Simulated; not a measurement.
# O3PbTi, PBE +U with spin-orbit coupling: a self-consistent calculation at fixed positions

Program: an electronic-structure code (development build), plane waves with its own PAW datasets. The cell is strained, with displaced atoms. It was generated, and needn't be a real material.

## Input

Lengths are in Å, energies in eV and positions fractional. Keys for the starting density, mixing and convergence are left out.

```yaml
crystal:
  lattice:
    - [3.9659703, -0.02636408, -0.03490924]
    - [-0.02636408, 3.97465568, -0.01604275]
    - [-0.03697399, -0.01699161, 4.26795893]
  atoms:
    - { symbol: O, position: [0.51221189, 0.98812475, 0.61293859] }
    - { symbol: O, position: [0.00683591, 0.49663843, 0.59968075] }
    - { symbol: O, position: [0.5018283, 0.49952993, 0.12807876] }
    - { symbol: Pb, position: [0.00309539, 0.99884787, 0.99426268] }
    - { symbol: Ti, position: [0.49766914, 0.50392396, 0.54252174], spin: 1, spin_axis: [-0.00866, -0.00398, 0.99995] }
kpoints:
  mp_grid: { grid: [5, 5, 4], shift: [0.0, 0.0, 0.0] }
magnetization:
  noncollinear: true
  spin_orbit: true
scf:
  occupations: { method: gaussian, width: 0.0358 }
hamiltonian:
  pseudopotentials: { kind: paw_fr }
  xc: pbe
  hubbard:
    projectors: all-electron-ortho-atomic
    sites: [{ species: Ti, l: d, u_eff: 1.41 }]
basis:
  ecutwfc: 420
```

## Result

- Free energy: -16149.6345 eV per cell, -3229.9269 eV per atom (its zero depends on the PAW datasets)
- Energy extrapolated to zero smearing: -16149.6345 eV per cell
- Valence electrons: 44
- k-points at the start of the run: 100
- Spin: spinor wavefunctions, with every site's spin moment under 0.01 μB

Electrons near each atom are the smooth valence density's integral over a sphere (radii in Å: O 0.95, Pb 1.40, Ti 1.40). The spheres may overlap, only waves up to 11 Å⁻¹ are summed, and the values aren't ionic charges.

| Atom | Electrons |
|---|---|
| O 1 | 5.68 |
| O 2 | 5.68 |
| O 3 | 5.67 |
| Pb 4 | 11.81 |
| Ti 5 | 11.86 |

Eigenvalues of the Hubbard occupation matrices (spin and orbital together):

- Ti 5 3d: 0.16 0.16 0.20 0.20 0.20 0.20 0.28 0.28 0.29 0.29

Long-wave Fourier components of the smooth valence density, as the integral over the cell of the density times exp(-iG·r), in electrons:

| h k l | d, Å | Re | Im |
|---|---|---|---|
| 0 0 1 | 4.267 | -3.40 | 5.36 |
| 0 1 0 | 3.974 | -4.33 | 0.55 |
| 1 0 0 | 3.965 | -4.30 | -0.09 |
| 1 0 -1 | 2.930 | 10.8 | -1.45 |
| 0 1 -1 | 2.920 | 11.4 | -2.20 |
| 0 1 1 | 2.897 | 10.9 | 1.58 |
| 1 0 1 | 2.880 | 10.5 | 1.20 |
| 1 -1 0 | 2.826 | 9.49 | 0.97 |
| 1 1 0 | 2.788 | 9.32 | -0.09 |
| 1 -1 -1 | 2.364 | 8.97 | 4.52 |
| 1 1 -1 | 2.354 | 8.39 | 5.47 |
| 1 -1 1 | 2.349 | 7.67 | -6.55 |
| 1 1 1 | 2.315 | 8.09 | -5.57 |
| 0 0 2 | 2.134 | 10.6 | -12.0 |

This state isn't known to be the ground state.
